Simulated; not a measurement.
# Rb2Br6W, r2SCAN with spin-orbit coupling: a self-consistent calculation at fixed positions

Program: an electronic-structure code (development build), plane waves with its own PAW datasets. The cell is strained, with displaced atoms. It was generated, and needn't be a real material.

## Input

Lengths are in Å, energies in eV and positions fractional. Keys for the starting density, mixing and convergence are left out.

```yaml
crystal:
  lattice:
    - [-0.014828, 5.082407, 5.076273]
    - [4.998963, 0.012847, 5.048597]
    - [5.13015, 5.185919, -0.118339]
  atoms:
    - { symbol: Rb, position: [0.255474, 0.253361, 0.249604] }
    - { symbol: Rb, position: [0.757063, 0.748327, 0.744599] }
    - { symbol: Br, position: [0.755875, 0.234379, 0.242279] }
    - { symbol: Br, position: [0.243576, 0.751229, 0.237271] }
    - { symbol: Br, position: [0.236956, 0.756143, 0.753597] }
    - { symbol: Br, position: [0.765012, 0.233285, 0.759521] }
    - { symbol: Br, position: [0.239502, 0.24054, 0.754741] }
    - { symbol: Br, position: [0.751714, 0.762627, 0.243483] }
    - { symbol: W, position: [0.006402, 0.990657, 0.998015] }
kpoints:
  mp_grid: { grid: [3, 3, 3], shift: [0.5, 0.5, 0.5] }
magnetization:
  noncollinear: true
  spin_orbit: true
scf:
  occupations: { method: cold, width: 0.1027 }
hamiltonian:
  pseudopotentials: { kind: paw_fr }
  xc: r2scan
basis:
  ecutwfc: 500
```

## Result

- Free energy: -33668.0234 eV per cell, -3740.8915 eV per atom (its zero depends on the PAW datasets)
- Energy extrapolated to zero smearing: -33668.0208 eV per cell
- Valence electrons: 74
- k-points at the start of the run: 14
- Spin: spinor wavefunctions, with every site's spin moment under 0.01 μB

Electrons near each atom are the smooth valence density's integral over a sphere (radii in Å: Rb 1.40, Br 1.40, W 1.40). The spheres may overlap, only waves up to 11 Å⁻¹ are summed, and the values aren't ionic charges.

| Atom | Electrons |
|---|---|
| Rb 1 | 7.45 |
| Rb 2 | 7.45 |
| Br 3 | 6.20 |
| Br 4 | 6.21 |
| Br 5 | 6.22 |
| Br 6 | 6.21 |
| Br 7 | 6.20 |
| Br 8 | 6.20 |
| W 9 | 12.51 |

Long-wave Fourier components of the smooth valence density, as its integral over the cell times exp(-iG·r), in electrons:

| h k l | d, Å | Re | Im |
|---|---|---|---|
| 0 0 1 | 6.033 | 13.0 | 0.15 |
| 1 0 0 | 5.873 | 13.4 | -0.42 |
| 1 1 1 | 5.850 | 14.0 | 0.43 |
| 0 1 0 | 5.829 | 13.4 | 0.69 |
| 1 0 1 | 5.126 | 8.21 | 0.86 |
| 1 1 0 | 5.120 | 8.16 | 1.38 |
| 0 1 1 | 5.069 | 8.09 | 0.73 |
| 1 0 -1 | 3.654 | 11.2 | -1.59 |
| 0 1 -1 | 3.654 | 11.3 | 0.12 |
| 1 1 2 | 3.646 | 11.3 | -0.41 |
| 2 1 1 | 3.592 | 11.2 | -0.52 |
| 1 -1 0 | 3.565 | 11.1 | -0.30 |
| 1 2 1 | 3.552 | 11.1 | 0.24 |
| 1 1 -1 | 3.131 | 7.31 | 0.04 |

A later search on this cell and these settings reached a state 58 meV per atom lower, so the state above isn't the ground state.
